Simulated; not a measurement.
# C2Rb2Rh, a composed functional: a self-consistent calculation at fixed positions

Program: an electronic-structure code (development build), plane waves with its own PAW datasets. The cell is a known structure type with other elements put in, then strained and with its atoms displaced. It was generated, and needn't be a real material.

## Input

Lengths are in Å, energies in eV and positions fractional. Keys for the starting density, mixing and convergence are left out.

```yaml
crystal:
  lattice:
    - [2.812186, 4.734297, -0.081933]
    - [-2.708139, 4.674226, -0.05864]
    - [-0.022992, -0.08011, 5.250869]
  atoms:
    - { symbol: C, position: [0.98733, 0.004489, 0.384174] }
    - { symbol: C, position: [0.983328, 0.005864, 0.635061] }
    - { symbol: Rb, position: [0.330737, 0.345049, 0.266605] }
    - { symbol: Rb, position: [0.661821, 0.650799, 0.710369] }
    - { symbol: Rh, position: [0.98609, 0.024891, 0.001465] }
kpoints:
  mp_grid: { grid: [4, 4, 4], shift: [0.5, 0.0, 0.5] }
magnetization:
  spin_polarized: false
scf:
  occupations: { method: fermi_dirac, width: 0.0361 }
  lower_state_search: "off"
hamiltonian:
  pseudopotentials: { kind: paw }
  xc: { exchange: r2scan, correlation: pbe }
basis:
  ecutwfc: 500
```

## Result

- Free energy: -13471.9068 eV per cell, -2694.3814 eV per atom (its zero depends on the PAW datasets)
- Energy extrapolated to zero smearing: -13471.8863 eV per cell
- Valence electrons: 43
- k-points at the start of the run: 32
- Spin: not polarised

Electrons near each atom are the smooth valence density's integral over a sphere (radii in Å: C 1.06, Rb 1.40, Rh 1.40). The spheres may overlap, only waves up to 11 Å⁻¹ are summed, and the values aren't ionic charges.

| Atom | Electrons |
|---|---|
| C 1 | 4.14 |
| C 2 | 4.21 |
| Rb 3 | 7.48 |
| Rb 4 | 7.48 |
| Rh 5 | 16.47 |

Long-wave Fourier components of the smooth valence density, as its integral over the cell times exp(-iG·r), in electrons:

| h k l | d, Å | Re | Im |
|---|---|---|---|
| 0 0 1 | 5.249 | 7.53 | -0.01 |
| 1 0 0 | 4.806 | 14.3 | 1.70 |
| 0 1 0 | 4.715 | 13.3 | -2.49 |
| 1 1 0 | 4.702 | 15.4 | -0.77 |
| 1 0 -1 | 3.585 | 17.9 | 0.13 |
| 1 1 -1 | 3.556 | 0.02 | -0.88 |
| 0 1 -1 | 3.522 | 17.2 | -2.43 |
| 1 0 1 | 3.506 | 0.59 | 0.09 |
| 0 1 1 | 3.494 | 1.08 | -2.20 |
| 1 1 1 | 3.451 | 17.6 | 0.12 |
| 1 -1 0 | 2.760 | 21.0 | 2.97 |
| 2 1 0 | 2.751 | 21.2 | 1.25 |
| 1 2 0 | 2.700 | 20.5 | -1.70 |
| 0 0 2 | 2.624 | 3.09 | -1.07 |

This state isn't known to be the ground state.
